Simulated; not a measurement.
# Sr2TeC2, a composed functional: a self-consistent calculation at fixed positions

Program: an electronic-structure code (development build), plane waves with its own PAW datasets. The cell is a known structure type with other elements put in, at an estimated volume. It was generated, and needn't be a real material.

## Input

Lengths are in Å, energies in eV and positions fractional. Keys for the starting density, mixing and convergence are left out.

```yaml
crystal:
  lattice:
    - [-3.105739, 3.105739, 3.106426]
    - [3.105739, -3.105739, 3.106426]
    - [3.105739, 3.105739, -3.106426]
  atoms:
    - { symbol: Sr, position: [0.75, 0.25, 0.5] }
    - { symbol: Sr, position: [0.25, 0.75, 0.5] }
    - { symbol: Te, position: [0.5, 0.5, 0.0] }
    - { symbol: C, position: [0.89724, 0.89724, 0.0] }
    - { symbol: C, position: [0.10276, 0.10276, 0.0] }
kpoints:
  mp_grid: { grid: [4, 4, 4], shift: [0.0, 0.0, 0.0] }
magnetization:
  spin_polarized: false
scf:
  occupations: { method: fermi_dirac }
  lower_state_search: "off"
hamiltonian:
  pseudopotentials: { kind: paw }
  xc: { exchange: r2scan, correlation: pbesol }
basis:
  ecutwfc: 500
```

## Result

- Free energy: -14631.1362 eV per cell, -2926.2272 eV per atom (its zero depends on the PAW datasets)
- Energy extrapolated to zero smearing: -14631.0685 eV per cell
- Valence electrons: 44
- k-points at the start of the run: 13
- Spin: not polarised

Electrons near each atom are the smooth valence density's integral over a sphere (radii in Å: Sr 1.40, Te 1.40, C 1.06). The spheres may overlap, only waves up to 11 Å⁻¹ are summed, and the values aren't ionic charges.

| Atom | Electrons |
|---|---|
| Sr 1 | 8.12 |
| Sr 2 | 8.12 |
| Te 3 | 14.08 |
| C 4 | 4.12 |
| C 5 | 4.12 |

Long-wave Fourier components of the smooth valence density, as its integral over the cell times exp(-iG·r), in electrons:

| h k l | d, Å | Re | Im |
|---|---|---|---|
| 1 0 0 | 4.393 | -7.13 | 0.00 |
| 0 1 0 | 4.393 | -7.13 | 0.00 |
| 0 1 -1 | 4.393 | -7.13 | 0.00 |
| 1 0 -1 | 4.393 | -7.13 | 0.00 |
| 0 0 1 | 4.392 | 5.27 | 0.00 |
| 1 -1 0 | 4.392 | 5.27 | 0.00 |
| 1 1 -1 | 3.106 | 1.81 | 0.00 |
| 1 -1 1 | 3.106 | 24.2 | 0.00 |
| 1 -1 -1 | 3.106 | 24.2 | 0.00 |
| 0 2 -1 | 2.536 | 16.3 | 0.00 |
| 1 1 0 | 2.536 | 16.3 | 0.00 |
| 2 0 -1 | 2.536 | 16.3 | 0.00 |
| 1 1 -2 | 2.536 | 16.3 | 0.00 |
| 0 1 1 | 2.536 | -4.84 | 0.00 |

This state isn't known to be the ground state.
